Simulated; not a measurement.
# Np2Cl6, PBEsol with spin-orbit coupling: a self-consistent calculation at fixed positions

Program: an electronic-structure code (development build), plane waves with its own PAW datasets. The cell is a known structure type with other elements put in, at an estimated volume. It was generated, and needn't be a real material.

## Input

Lengths are in Å, energies in eV and positions fractional. Keys for the starting density, mixing and convergence are left out.

```yaml
crystal:
  lattice:
    - [3.864218, 6.693019, 0.0]
    - [-3.864218, 6.693019, 0.0]
    - [0.0, 0.0, 4.277631]
  atoms:
    - { symbol: Np, position: [0.3333, 0.3334, 0.25] }
    - { symbol: Np, position: [0.6666, 0.6667, 0.75] }
    - { symbol: Cl, position: [0.375, 0.917, 0.25] }
    - { symbol: Cl, position: [0.083, 0.292, 0.75] }
    - { symbol: Cl, position: [0.708, 0.375, 0.25] }
    - { symbol: Cl, position: [0.625, 0.083, 0.75] }
    - { symbol: Cl, position: [0.917, 0.708, 0.25] }
    - { symbol: Cl, position: [0.292, 0.625, 0.75] }
kpoints:
  mp_grid: { grid: [3, 3, 4], shift: [0.0, 0.0, 0.0] }
magnetization:
  noncollinear: true
  spin_orbit: true
scf:
  occupations: { method: fermi_dirac, width: 0.0104 }
hamiltonian:
  pseudopotentials: { kind: paw_fr }
  xc: pbesol
basis:
  ecutwfc: 420
```

## Result

- Free energy: -35307.1665 eV per cell, -4413.3958 eV per atom (its zero depends on the PAW datasets)
- Energy extrapolated to zero smearing: -35307.1552 eV per cell
- Valence electrons: 72
- k-points at the start of the run: 15
- Spin: spinor wavefunctions, with every site's spin moment under 0.01 μB

Electrons near each atom are the smooth valence density's integral over a sphere (radii in Å: Np 1.40, Cl 1.28). The spheres may overlap, only waves up to 11 Å⁻¹ are summed, and the values aren't ionic charges.

| Atom | Electrons |
|---|---|
| Np 1 | 11.83 |
| Np 2 | 11.83 |
| Cl 3 | 6.17 |
| Cl 4 | 6.17 |
| Cl 5 | 6.17 |
| Cl 6 | 6.17 |
| Cl 7 | 6.17 |
| Cl 8 | 6.17 |

Long-wave Fourier components of the smooth valence density, as the integral over the cell of the density times exp(-iG·r), in electrons:

| h k l | d, Å | Re | Im |
|---|---|---|---|
| 0 1 0 | 6.693 | -13.3 | 0.00 |
| 1 0 0 | 6.693 | -13.3 | 0.00 |
| 1 1 0 | 6.693 | -13.3 | 0.00 |
| 1 -1 0 | 3.864 | 6.24 | 0.01 |
| 1 2 0 | 3.864 | 6.24 | -0.01 |
| 2 1 0 | 3.864 | 6.24 | 0.01 |
| 0 1 1 | 3.604 | -7.40 | 0.00 |
| 0 1 -1 | 3.604 | 7.40 | 0.00 |
| 1 0 1 | 3.604 | -7.40 | 0.00 |
| 1 0 -1 | 3.604 | 7.40 | 0.00 |
| 1 1 1 | 3.604 | 7.40 | 0.00 |
| 1 1 -1 | 3.604 | -7.40 | 0.00 |
| 0 2 0 | 3.346 | -10.2 | 0.00 |
| 2 0 0 | 3.346 | -10.2 | 0.00 |

A later search on this cell and these settings reached a lower state, so the state above isn't the ground state. An open f shell has many self-consistent states, and a run often ends in a higher one.
